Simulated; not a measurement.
# Pd2V6, PBE with spin-orbit coupling: a self-consistent calculation at fixed positions

Program: an electronic-structure code (development build), plane waves with its own PAW datasets. The cell is a crystal's, with a point defect. It was generated, and needn't be a real material.

## Input

Lengths are in Å, energies in eV and positions fractional. Keys for the starting density, mixing and convergence are left out.

```yaml
crystal:
  lattice:
    - [4.999733, 0.007229, 0.013697]
    - [0.007229, 4.996547, 0.00431]
    - [0.013697, 0.00431, 4.956541]
  atoms:
    - { symbol: Pd, position: [0.260314, 0.994002, 0.503851] }
    - { symbol: V, position: [0.509489, 0.738754, 0.999969] }
    - { symbol: V, position: [0.712445, 0.993705, 0.456775] }
    - { symbol: V, position: [0.523893, 0.243235, 0.016279] }
    - { symbol: V, position: [0.015949, 0.498979, 0.718662] }
    - { symbol: V, position: [0.020721, 0.542664, 0.243462] }
    - { symbol: V, position: [0.003703, 0.010197, 0.014606] }
    - { symbol: Pd, position: [0.493222, 0.528319, 0.477703] }
kpoints:
  mp_grid: { grid: [4, 4, 4], shift: [0.5, 0.5, 0.0] }
magnetization:
  noncollinear: true
  spin_orbit: true
scf:
  occupations: { method: fermi_dirac }
hamiltonian:
  pseudopotentials: { kind: paw_fr }
  xc: pbe
basis:
  ecutwfc: 420
```

## Result

- Free energy: -31424.3311 eV per cell, -3928.0414 eV per atom (its zero depends on the PAW datasets)
- Energy extrapolated to zero smearing: -31424.1699 eV per cell
- Valence electrons: 114
- k-points at the start of the run: 32
- Spin: spinor wavefunctions, with every site's spin moment under 0.01 μB

Electrons near each atom are the smooth valence density's integral over a sphere (radii in Å: Pd 1.40, V 1.40). The spheres may overlap, only waves up to 11 Å⁻¹ are summed, and the values aren't ionic charges.

| Atom | Electrons |
|---|---|
| Pd 1 | 17.48 |
| V 2 | 12.22 |
| V 3 | 12.32 |
| V 4 | 12.17 |
| V 5 | 12.11 |
| V 6 | 12.25 |
| V 7 | 12.17 |
| Pd 8 | 17.53 |

Long-wave Fourier components of the smooth valence density, as the integral over the cell of the density times exp(-iG·r), in electrons:

| h k l | d, Å | Re | Im |
|---|---|---|---|
| 1 0 0 | 5.000 | -7.85 | -5.71 |
| 0 1 0 | 4.997 | 0.26 | 5.81 |
| 0 0 1 | 4.957 | -9.85 | -7.00 |
| 1 1 0 | 3.539 | 2.56 | -2.18 |
| 1 0 1 | 3.530 | 7.74 | 9.08 |
| 1 -1 0 | 3.529 | -0.19 | -0.82 |
| 0 1 1 | 3.522 | 3.11 | -5.01 |
| 0 1 -1 | 3.516 | -0.75 | -2.11 |
| 1 0 -1 | 3.510 | 2.72 | 4.42 |
| 1 1 1 | 2.887 | 6.96 | 2.26 |
| 1 -1 1 | 2.878 | 0.59 | -0.20 |
| 1 1 -1 | 2.873 | -3.66 | 6.72 |
| 1 -1 -1 | 2.871 | 0.54 | 2.98 |
| 2 0 0 | 2.500 | 28.6 | -7.71 |

This state isn't known to be the ground state.
